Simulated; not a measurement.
# K4Zn4Sb4, a composed functional: a self-consistent calculation at fixed positions

Program: an electronic-structure code (development build), plane waves with its own PAW datasets. The cell is a slab in vacuum. It was generated, and needn't be a real material.

## Input

Lengths are in Å, energies in eV and positions fractional. Keys for the starting density, mixing and convergence are left out.

```yaml
crystal:
  lattice:
    - [11.701976, 0.0, 0.0]
    - [-2.803807, -7.011523, 0.0]
    - [0.0, 0.0, 20.8385625]
  atoms:
    - { symbol: K, position: [0.038002, 0.687291, 0.4652075] }
    - { symbol: K, position: [0.067582, 0.19153, 0.56251416] }
    - { symbol: K, position: [0.510352, 0.928418, 0.40789762] }
    - { symbol: K, position: [0.547832, 0.420469, 0.51748702] }
    - { symbol: Zn, position: [0.789545, 0.243856, 0.49065252] }
    - { symbol: Zn, position: [0.838593, 0.775569, 0.59210238] }
    - { symbol: Zn, position: [0.276821, 0.156788, 0.43710924] }
    - { symbol: Zn, position: [0.337799, 0.683765, 0.54299372] }
    - { symbol: Sb, position: [0.261746, 0.488789, 0.42340763] }
    - { symbol: Sb, position: [0.341535, 0.009063, 0.54479918] }
    - { symbol: Sb, position: [0.798137, 0.915492, 0.49019954] }
    - { symbol: Sb, position: [0.851603, 0.418934, 0.59188382] }
kpoints:
  mp_grid: { grid: [2, 3, 1], shift: [0.0, 0.5, 0.0] }
magnetization:
  spin_polarized: false
scf:
  occupations: { method: fermi_dirac }
  lower_state_search: "off"
hamiltonian:
  pseudopotentials: { kind: paw }
  xc: { exchange: { b88: 0.18, slater: 0.82 }, correlation: vwn5 }
efield:
  axis: 3
  dipole_correction: true
  amplitude: 0.118
basis:
  ecutwfc: 420
```

## Result

- Free energy: -44610.2055 eV per cell, -3717.5171 eV per atom (its zero depends on the PAW datasets)
- Energy extrapolated to zero smearing: -44610.1654 eV per cell
- Valence electrons: 144
- k-points at the start of the run: 4
- Spin: not polarised

Electrons near each atom are the smooth valence density's integral over a sphere (radii in Å: K 1.40, Zn 1.40, Sb 1.40). The spheres may overlap, only waves up to 11 Å⁻¹ are summed, and the values aren't ionic charges.

| Atom | Electrons |
|---|---|
| K 1 | 7.82 |
| K 2 | 7.82 |
| K 3 | 7.81 |
| K 4 | 7.83 |
| Zn 5 | 11.27 |
| Zn 6 | 11.10 |
| Zn 7 | 11.08 |
| Zn 8 | 11.09 |
| Sb 9 | 13.08 |
| Sb 10 | 13.17 |
| Sb 11 | 13.20 |
| Sb 12 | 13.12 |

Long-wave Fourier components of the smooth valence density, as the integral over the cell of the density times exp(-iG·r), in electrons:

| h k l | d, Å | Re | Im |
|---|---|---|---|
| 0 0 1 | 20.839 | -132 | 6.45 |
| 1 0 0 | 10.865 | 4.41 | -3.77 |
| 0 0 2 | 10.419 | 99.7 | -10.7 |
| 1 0 1 | 9.634 | -17.7 | 13.3 |
| 1 0 -1 | 9.634 | 10.9 | -5.99 |
| 1 0 2 | 7.520 | 23.3 | -17.4 |
| 1 0 -2 | 7.520 | -21.8 | 11.7 |
| 1 -1 0 | 7.243 | -6.13 | 3.08 |
| 0 1 0 | 7.011 | 3.65 | -1.14 |
| 0 0 3 | 6.946 | -58.1 | 11.4 |
| 1 -1 1 | 6.841 | 15.0 | -4.56 |
| 1 -1 -1 | 6.841 | -4.30 | -1.38 |
| 0 1 1 | 6.645 | -7.29 | -0.98 |
| 0 1 -1 | 6.645 | -2.18 | 3.93 |

This state isn't known to be the ground state.
